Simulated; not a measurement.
# Si8Li4Ca4, PBE: a self-consistent calculation at fixed positions

Program: an electronic-structure code (development build), plane waves with its own PAW datasets. The cell is strained, with displaced atoms. It was generated, and needn't be a real material.

## Input

Lengths are in Å, energies in eV and positions fractional. Keys for the starting density, mixing and convergence are left out.

```yaml
crystal:
  lattice:
    - [8.042162, 0.009988, -0.189129]
    - [0.004756, 3.801947, 0.001299]
    - [-0.253357, 0.003655, 10.416685]
  atoms:
    - { symbol: Si, position: [0.230724, 0.285165, 0.439982] }
    - { symbol: Si, position: [0.258838, 0.75098, 0.931769] }
    - { symbol: Si, position: [0.716353, 0.229861, 0.080142] }
    - { symbol: Si, position: [0.775796, 0.749421, 0.566795] }
    - { symbol: Li, position: [0.000763, 0.269726, 0.605446] }
    - { symbol: Li, position: [0.511323, 0.733002, 0.109684] }
    - { symbol: Li, position: [0.490913, 0.273697, 0.88307] }
    - { symbol: Li, position: [0.000933, 0.728904, 0.389032] }
    - { symbol: Si, position: [0.663345, 0.257929, 0.674912] }
    - { symbol: Si, position: [0.831372, 0.769227, 0.179226] }
    - { symbol: Si, position: [0.152832, 0.268939, 0.827248] }
    - { symbol: Si, position: [0.327833, 0.738549, 0.339027] }
    - { symbol: Ca, position: [0.138552, 0.252225, 0.12388] }
    - { symbol: Ca, position: [0.362392, 0.763643, 0.639593] }
    - { symbol: Ca, position: [0.626282, 0.24136, 0.365228] }
    - { symbol: Ca, position: [0.866977, 0.742413, 0.856616] }
kpoints:
  mp_grid: { grid: [3, 5, 2], shift: [0.5, 0.5, 0.5] }
magnetization:
  spin_polarized: false
scf:
  occupations: { method: fermi_dirac }
  lower_state_search: "off"
hamiltonian:
  pseudopotentials: { kind: paw }
  xc: pbe
basis:
  ecutwfc: 420
```

## Result

- Free energy: -13178.6693 eV per cell, -823.6668 eV per atom (its zero depends on the PAW datasets)
- Energy extrapolated to zero smearing: -13178.5840 eV per cell
- Valence electrons: 84
- k-points at the start of the run: 15
- Spin: not polarised

Electrons near each atom are the smooth valence density's integral over a sphere (radii in Å: Si 1.40, Li 1.40, Ca 1.40). The spheres may overlap, only waves up to 11 Å⁻¹ are summed, and the values aren't ionic charges.

| Atom | Electrons |
|---|---|
| Si 1 | 3.48 |
| Si 2 | 3.46 |
| Si 3 | 3.44 |
| Si 4 | 3.36 |
| Li 5 | 2.87 |
| Li 6 | 2.85 |
| Li 7 | 2.79 |
| Li 8 | 2.86 |
| Si 9 | 3.34 |
| Si 10 | 3.43 |
| Si 11 | 3.46 |
| Si 12 | 3.45 |
| Ca 13 | 8.46 |
| Ca 14 | 8.48 |
| Ca 15 | 8.48 |
| Ca 16 | 8.47 |

Long-wave Fourier components of the smooth valence density, as its integral over the cell times exp(-iG·r), in electrons:

| h k l | d, Å | Re | Im |
|---|---|---|---|
| 0 0 1 | 10.408 | -0.37 | 0.97 |
| 1 0 0 | 8.035 | 0.01 | -0.64 |
| 1 0 -1 | 6.513 | 7.83 | -1.44 |
| 1 0 1 | 6.218 | 8.88 | 0.60 |
| 0 0 2 | 5.204 | -1.34 | -0.10 |
| 1 0 -2 | 4.466 | 8.31 | -1.97 |
| 1 0 2 | 4.276 | -7.53 | -1.76 |
| 2 0 0 | 4.018 | -5.71 | -0.88 |
| 2 0 -1 | 3.810 | 15.2 | -1.18 |
| 0 1 0 | 3.802 | -0.99 | 0.05 |
| 2 0 1 | 3.689 | -15.6 | -1.19 |
| 0 1 1 | 3.572 | -10.7 | -0.82 |
| 0 1 -1 | 3.570 | 10.4 | -0.06 |
| 0 0 3 | 3.469 | -0.26 | -2.63 |

This state isn't known to be the ground state.
